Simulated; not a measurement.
# K2Li2S3O8, r2SCAN: a self-consistent calculation at fixed positions

Program: an electronic-structure code (development build), plane waves with its own PAW datasets. The cell is a crystal's, with a point defect. It was generated, and needn't be a real material.

## Input

Lengths are in Å, energies in eV and positions fractional. Keys for the starting density, mixing and convergence are left out.

```yaml
crystal:
  lattice:
    - [2.68144, 4.642479, -0.007322]
    - [-2.713821, 4.661174, 0.005455]
    - [-0.021238, -0.001792, 8.943893]
  atoms:
    - { symbol: K, position: [0.993702, 0.996796, 0.003063] }
    - { symbol: K, position: [0.994367, 0.01025, 0.501863] }
    - { symbol: Li, position: [0.323736, 0.331108, 0.308231] }
    - { symbol: Li, position: [0.650489, 0.673912, 0.810189] }
    - { symbol: S, position: [0.321631, 0.344262, 0.702938] }
    - { symbol: S, position: [0.670882, 0.663796, 0.208338] }
    - { symbol: O, position: [0.312421, 0.338577, 0.533907] }
    - { symbol: O, position: [0.666204, 0.66611, 0.049001] }
    - { symbol: O, position: [0.369721, 0.057867, 0.765745] }
    - { symbol: O, position: [0.937894, 0.417225, 0.258656] }
    - { symbol: O, position: [0.581837, 0.362353, 0.760058] }
    - { symbol: O, position: [0.64502, 0.940785, 0.260568] }
    - { symbol: O, position: [0.056344, 0.584752, 0.755386] }
    - { symbol: O, position: [0.434097, 0.640262, 0.264353] }
    - { symbol: S, position: [0.837985, 0.576463, 0.579876] }
kpoints:
  mp_grid: { grid: [4, 4, 2], shift: [0.0, 0.5, 0.0] }
magnetization:
  spin_polarized: false
scf:
  occupations: { method: fermi_dirac, width: 0.0969 }
  lower_state_search: "off"
hamiltonian:
  pseudopotentials: { kind: paw }
  xc: r2scan
total_charge: -1
basis:
  ecutwfc: 500
```

## Result

- Free energy: -10756.8286 eV per cell, -717.1219 eV per atom (its zero depends on the PAW datasets)
- Energy extrapolated to zero smearing: -10756.7666 eV per cell
- Valence electrons: 91
- k-points at the start of the run: 16
- Spin: not polarised

Electrons near each atom are the smooth valence density's integral over a sphere (radii in Å: K 1.40, Li 1.40, S 1.32, O 0.95). The spheres may overlap, only waves up to 11 Å⁻¹ are summed, and the values aren't ionic charges.

| Atom | Electrons |
|---|---|
| K 1 | 7.80 |
| K 2 | 7.90 |
| Li 3 | 3.28 |
| Li 4 | 3.64 |
| S 5 | 9.68 |
| S 6 | 10.73 |
| O 7 | 5.94 |
| O 8 | 6.07 |
| O 9 | 5.90 |
| O 10 | 6.03 |
| O 11 | 5.91 |
| O 12 | 5.95 |
| O 13 | 6.05 |
| O 14 | 6.06 |
| S 15 | 5.58 |

Long-wave Fourier components of the smooth valence density, as its integral over the cell times exp(-iG·r), in electrons:

| h k l | d, Å | Re | Im |
|---|---|---|---|
| 0 0 1 | 8.944 | -5.53 | 2.11 |
| 0 1 0 | 4.681 | -8.44 | 2.20 |
| 1 0 0 | 4.653 | -1.61 | 4.96 |
| 1 1 0 | 4.652 | -8.68 | -2.99 |
| 0 0 2 | 4.472 | -16.4 | -5.91 |
| 0 1 1 | 4.154 | 13.7 | 8.18 |
| 0 1 -1 | 4.141 | -6.26 | 11.3 |
| 1 0 -1 | 4.135 | -12.9 | 7.46 |
| 1 1 -1 | 4.128 | 14.1 | -7.43 |
| 1 1 1 | 4.126 | -7.27 | -10.0 |
| 1 0 1 | 4.121 | 7.46 | 9.36 |
| 0 1 2 | 3.240 | 15.9 | 4.32 |
| 1 0 -2 | 3.231 | 14.1 | 1.58 |
| 0 1 -2 | 3.227 | 12.2 | -4.24 |

This state isn't known to be the ground state.
